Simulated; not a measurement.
# Ho2Ba2Fe4O10, PBE: a self-consistent calculation at fixed positions

Program: an electronic-structure code (development build), plane waves with its own PAW datasets. The cell is strained, with displaced atoms. It was generated, and needn't be a real material.

## Input

Lengths are in Å, energies in eV and positions fractional. Keys for the starting density, mixing and convergence are left out.

```yaml
crystal:
  lattice:
    - [4.163699, 4.083429, -0.123603]
    - [-3.921256, 3.840104, 0.017208]
    - [-0.135373, -0.102659, 7.549478]
  atoms:
    - { symbol: Ho, position: [0.979446, 0.99108, 0.493666] }
    - { symbol: Ho, position: [0.511024, 0.446884, 0.496945] }
    - { symbol: Ba, position: [0.016134, 0.027031, 0.986072] }
    - { symbol: Ba, position: [0.469158, 0.48512, 0.021728] }
    - { symbol: Fe, position: [0.450217, 0.979941, 0.272534] }
    - { symbol: Fe, position: [0.980247, 0.53427, 0.270731] }
    - { symbol: Fe, position: [0.484632, 0.011169, 0.745062] }
    - { symbol: Fe, position: [0.98176, 0.501989, 0.730274] }
    - { symbol: O, position: [0.474066, 0.986888, 0.986607] }
    - { symbol: O, position: [0.010512, 0.508265, 0.993588] }
    - { symbol: O, position: [0.770111, 0.227032, 0.335852] }
    - { symbol: O, position: [0.261445, 0.782125, 0.339513] }
    - { symbol: O, position: [0.789987, 0.27522, 0.709318] }
    - { symbol: O, position: [0.26061, 0.765528, 0.671823] }
    - { symbol: O, position: [0.257528, 0.223692, 0.313546] }
    - { symbol: O, position: [0.741297, 0.733713, 0.312481] }
    - { symbol: O, position: [0.25505, 0.231209, 0.731432] }
    - { symbol: O, position: [0.750949, 0.775263, 0.708805] }
kpoints:
  mp_grid: { grid: [3, 4, 3], shift: [0.5, 0.0, 0.0] }
magnetization:
  spin_polarized: false
scf:
  occupations: { method: fermi_dirac }
  lower_state_search: "off"
hamiltonian:
  pseudopotentials: { kind: paw }
  xc: pbe
basis:
  ecutwfc: 420
```

## Result

- Free energy: -58135.1461 eV per cell, -3229.7303 eV per atom (its zero depends on the PAW datasets)
- Energy extrapolated to zero smearing: -58134.1771 eV per cell
- Valence electrons: 186
- k-points at the start of the run: 19
- Spin: not polarised

Electrons near each atom are the smooth valence density's integral over a sphere (radii in Å: Ho 1.40, Ba 1.40, Fe 1.40, O 0.95). The spheres may overlap, only waves up to 11 Å⁻¹ are summed, and the values aren't ionic charges.

| Atom | Electrons |
|---|---|
| Ho 1 | 19.04 |
| Ho 2 | 18.92 |
| Ba 3 | 7.42 |
| Ba 4 | 7.39 |
| Fe 5 | 16.88 |
| Fe 6 | 15.79 |
| Fe 7 | 16.43 |
| Fe 8 | 16.48 |
| O 9 | 5.64 |
| O 10 | 5.60 |
| O 11 | 5.64 |
| O 12 | 5.76 |
| O 13 | 5.74 |
| O 14 | 5.58 |
| O 15 | 5.68 |
| O 16 | 5.65 |
| O 17 | 5.66 |
| O 18 | 5.58 |

Long-wave Fourier components of the smooth valence density, as its integral over the cell times exp(-iG·r), in electrons:

| h k l | d, Å | Re | Im |
|---|---|---|---|
| 0 0 1 | 7.544 | -33.8 | 0.88 |
| 1 0 0 | 5.827 | 1.31 | -2.35 |
| 0 1 0 | 5.487 | 4.55 | -1.92 |
| 1 0 -1 | 4.711 | 1.71 | -6.78 |
| 1 0 1 | 4.518 | -3.53 | -4.38 |
| 0 1 1 | 4.449 | 4.31 | 1.47 |
| 0 1 -1 | 4.426 | -6.85 | 0.90 |
| 1 -1 0 | 4.035 | -19.7 | -15.4 |
| 1 1 0 | 3.955 | -20.0 | -4.61 |
| 0 0 2 | 3.772 | -26.7 | 11.4 |
| 1 -1 -1 | 3.610 | -17.9 | 9.13 |
| 1 1 -1 | 3.540 | -26.1 | -1.62 |
| 1 -1 1 | 3.509 | -25.1 | 3.65 |
| 1 1 1 | 3.467 | -30.0 | -7.58 |

This state isn't known to be the ground state.
